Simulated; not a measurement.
# HgTlS2, PBE with spin-orbit coupling: a self-consistent calculation at fixed positions

Program: an electronic-structure code (development build), plane waves with its own PAW datasets. The cell is a known structure type with other elements put in, then strained and with its atoms displaced. It was generated, and needn't be a real material.

## Input

Lengths are in Å, energies in eV and positions fractional. Keys for the starting density, mixing and convergence are left out.

```yaml
crystal:
  lattice:
    - [1.87051, 3.27618, -0.037436]
    - [-1.862534, 3.271575, 0.037045]
    - [-0.139152, -0.000422, 7.133122]
  atoms:
    - { symbol: Hg, position: [0.976958, 0.136155, 0.970377] }
    - { symbol: Tl, position: [0.096306, 0.059378, 0.564823] }
    - { symbol: S, position: [0.322618, 0.364487, 0.232755] }
    - { symbol: S, position: [0.675116, 0.6172, 0.80051] }
kpoints:
  mp_grid: { grid: [6, 6, 3], shift: [0.5, 0.0, 0.5] }
magnetization:
  noncollinear: true
  spin_orbit: true
scf:
  occupations: { method: fermi_dirac }
hamiltonian:
  pseudopotentials: { kind: paw_fr }
  xc: pbe
basis:
  ecutwfc: 420
```

## Result

- Free energy: -27134.6277 eV per cell, -6783.6569 eV per atom (its zero depends on the PAW datasets)
- Energy extrapolated to zero smearing: -27134.5927 eV per cell
- Valence electrons: 45
- k-points at the start of the run: 54
- Spin: spinor wavefunctions, with every site's spin moment under 0.01 μB

Electrons near each atom are the smooth valence density's integral over a sphere (radii in Å: Hg 1.40, Tl 1.40, S 1.32). The spheres may overlap, only waves up to 11 Å⁻¹ are summed, and the values aren't ionic charges.

| Atom | Electrons |
|---|---|
| Hg 1 | 19.05 |
| Tl 2 | 11.33 |
| S 3 | 5.09 |
| S 4 | 6.14 |

Long-wave Fourier components of the smooth valence density, as its integral over the cell times exp(-iG·r), in electrons:

| h k l | d, Å | Re | Im |
|---|---|---|---|
| 0 0 1 | 7.129 | 9.57 | 7.52 |
| 0 0 2 | 3.564 | 12.6 | 0.55 |
| 1 1 0 | 3.274 | 12.4 | -15.1 |
| 1 0 0 | 3.245 | 16.6 | -2.27 |
| 0 1 0 | 3.238 | 11.4 | -12.9 |
| 1 0 -1 | 2.992 | 9.63 | 1.30 |
| 0 1 1 | 2.987 | 0.44 | -2.71 |
| 1 1 -1 | 2.975 | -3.15 | -6.85 |
| 1 1 1 | 2.975 | 13.8 | 0.41 |
| 1 0 1 | 2.916 | 3.11 | 10.1 |
| 0 1 -1 | 2.911 | 2.10 | -10.2 |
| 1 0 -2 | 2.442 | 17.6 | -0.73 |
| 0 1 2 | 2.439 | 12.1 | -9.91 |
| 1 1 -2 | 2.411 | 9.51 | -9.76 |

This state isn't known to be the ground state.
